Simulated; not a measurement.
# La2Ir2K2O6, r2SCAN: a self-consistent calculation at fixed positions

Program: an electronic-structure code (development build), plane waves with its own PAW datasets. The cell is a known structure type with other elements put in, then strained and with its atoms displaced. It was generated, and needn't be a real material.

## Input

Lengths are in Å, energies in eV and positions fractional. Keys for the starting density, mixing and convergence are left out.

```yaml
crystal:
  lattice:
    - [0.013173, 3.882814, 0.027408]
    - [6.464114, -1.919216, 0.089843]
    - [1.824307, -0.042668, -6.826114]
  atoms:
    - { symbol: La, position: [0.663801, 0.299222, 0.915642] }
    - { symbol: La, position: [0.356875, 0.706892, 0.084989] }
    - { symbol: Ir, position: [0.992691, 0.00595, 0.225008] }
    - { symbol: Ir, position: [0.994811, 0.987101, 0.777828] }
    - { symbol: K, position: [0.363884, 0.718064, 0.573628] }
    - { symbol: K, position: [0.631651, 0.281851, 0.429688] }
    - { symbol: O, position: [0.824393, 0.664593, 0.86612] }
    - { symbol: O, position: [0.155348, 0.335449, 0.135709] }
    - { symbol: O, position: [0.494075, 0.987202, 0.80029] }
    - { symbol: O, position: [0.513293, 0.023366, 0.200326] }
    - { symbol: O, position: [0.163905, 0.300239, 0.72318] }
    - { symbol: O, position: [0.84651, 0.709163, 0.281258] }
kpoints:
  mp_grid: { grid: [5, 3, 3], shift: [0.0, 0.5, 0.0] }
magnetization:
  spin_polarized: false
scf:
  occupations: { method: fermi_dirac }
  lower_state_search: "off"
hamiltonian:
  pseudopotentials: { kind: paw }
  xc: r2scan
basis:
  ecutwfc: 500
```

## Result

- Free energy: -42930.9702 eV per cell, -3577.5809 eV per atom (its zero depends on the PAW datasets)
- Energy extrapolated to zero smearing: -42930.8652 eV per cell
- Valence electrons: 110
- k-points at the start of the run: 23
- Spin: not polarised

Electrons near each atom are the smooth valence density's integral over a sphere (radii in Å: La 1.40, Ir 1.40, K 1.40, O 0.95). The spheres may overlap, only waves up to 11 Å⁻¹ are summed, and the values aren't ionic charges.

| Atom | Electrons |
|---|---|
| La 1 | 8.47 |
| La 2 | 8.45 |
| Ir 3 | 16.66 |
| Ir 4 | 16.53 |
| K 5 | 7.94 |
| K 6 | 7.94 |
| O 7 | 5.76 |
| O 8 | 5.75 |
| O 9 | 5.89 |
| O 10 | 5.89 |
| O 11 | 5.77 |
| O 12 | 5.83 |

Long-wave Fourier components of the smooth valence density, as its integral over the cell times exp(-iG·r), in electrons:

| h k l | d, Å | Re | Im |
|---|---|---|---|
| 0 0 1 | 6.854 | 15.2 | 0.07 |
| 0 1 0 | 6.278 | 24.0 | 0.42 |
| 0 1 1 | 5.317 | 5.33 | -0.50 |
| 0 1 -1 | 4.154 | 2.32 | 0.44 |
| 1 0 0 | 3.720 | 10.2 | 1.61 |
| 1 -1 0 | 3.699 | 11.2 | 0.83 |
| 0 0 2 | 3.427 | -26.9 | 0.48 |
| 1 -1 -1 | 3.377 | 3.31 | 0.49 |
| 0 1 2 | 3.372 | -23.4 | 0.06 |
| 1 0 1 | 3.353 | 6.90 | 0.31 |
| 1 0 -1 | 3.192 | 2.64 | 1.16 |
| 0 2 1 | 3.159 | 3.16 | 0.48 |
| 1 -1 1 | 3.145 | 3.14 | 0.76 |
| 0 2 0 | 3.139 | 0.28 | 1.09 |

This state isn't known to be the ground state.
